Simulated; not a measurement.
# Co2F4, a composed functional: a self-consistent calculation at fixed positions

Program: an electronic-structure code (development build), plane waves with its own PAW datasets. The cell is a known structure type with other elements put in, then strained and with its atoms displaced. It was generated, and needn't be a real material.

## Input

Lengths are in Å, energies in eV and positions fractional. Keys for the starting density, mixing and convergence are left out.

```yaml
crystal:
  lattice:
    - [4.659401, -0.039181, -0.006345]
    - [-0.039181, 4.762975, 0.060248]
    - [-0.004207, 0.039948, 3.171164]
  atoms:
    - { symbol: Co, position: [0.949596, 0.982891, 0.925469], spin: 3.0 }
    - { symbol: Co, position: [0.467745, 0.48423, 0.4778], spin: -3.0 }
    - { symbol: F, position: [0.288961, 0.292922, 0.922684], spin: 0.0 }
    - { symbol: F, position: [0.210825, 0.769364, 0.469241], spin: 0.0 }
    - { symbol: F, position: [0.682785, 0.643061, 0.9836], spin: 0.0 }
    - { symbol: F, position: [0.863324, 0.244607, 0.557919], spin: 0.0 }
kpoints:
  mp_grid: { grid: [4, 4, 6], shift: [0.5, 0.5, 0.0] }
magnetization:
  spin_polarized: true
scf:
  occupations: { method: fermi_dirac }
hamiltonian:
  pseudopotentials: { kind: paw }
  xc:
    exchange: { pbe: { weight: 1.0, kappa: 0.508, mu: 0.1744 } }
    correlation: lda
basis:
  ecutwfc: 420
```

## Result

- Free energy: -13514.9274 eV per cell, -2252.4879 eV per atom (its zero depends on the PAW datasets)
- Energy extrapolated to zero smearing: -13514.8622 eV per cell
- Valence electrons: 62
- k-points at the start of the run: 48
- Spin: collinear
- Total spin moment of the cell: about -0.1 μB

Electrons near each atom are the smooth valence density's integral over a sphere (radii in Å: Co 1.39, F 0.96). The spheres may overlap, only waves up to 11 Å⁻¹ are summed, and the values aren't ionic charges. The spin moments are the program's own, from other spheres that don't overlap.

| Atom | Electrons | Spin moment, μB |
|---|---|---|
| Co 1 | 16.66 | 2.21 |
| Co 2 | 16.93 | -2.38 |
| F 3 | 6.76 | -0.07 |
| F 4 | 6.74 | -0.03 |
| F 5 | 6.75 | -0.04 |
| F 6 | 6.77 | 0.08 |

Long-wave Fourier components of the smooth valence density, as the integral over the cell of the density times exp(-iG·r), in electrons:

| h k l | d, Å | Re | Im |
|---|---|---|---|
| 0 1 0 | 4.761 | -4.71 | -1.08 |
| 1 0 0 | 4.659 | 1.15 | -0.15 |
| 1 -1 0 | 3.358 | 27.5 | 4.63 |
| 1 1 0 | 3.303 | 26.7 | 4.02 |
| 0 0 1 | 3.170 | -1.41 | 8.15 |
| 0 1 1 | 2.670 | 20.7 | 7.55 |
| 1 0 -1 | 2.624 | 16.1 | 0.32 |
| 1 0 1 | 2.618 | 11.2 | 13.7 |
| 0 1 -1 | 2.609 | 12.7 | -4.16 |
| 0 2 0 | 2.381 | 7.13 | 3.14 |
| 2 0 0 | 2.329 | 6.74 | 11.8 |
| 1 -1 -1 | 2.328 | 16.9 | -6.94 |
| 1 1 1 | 2.305 | -15.9 | 2.22 |
| 1 -1 1 | 2.283 | 12.3 | 4.04 |

This state isn't known to be the ground state.
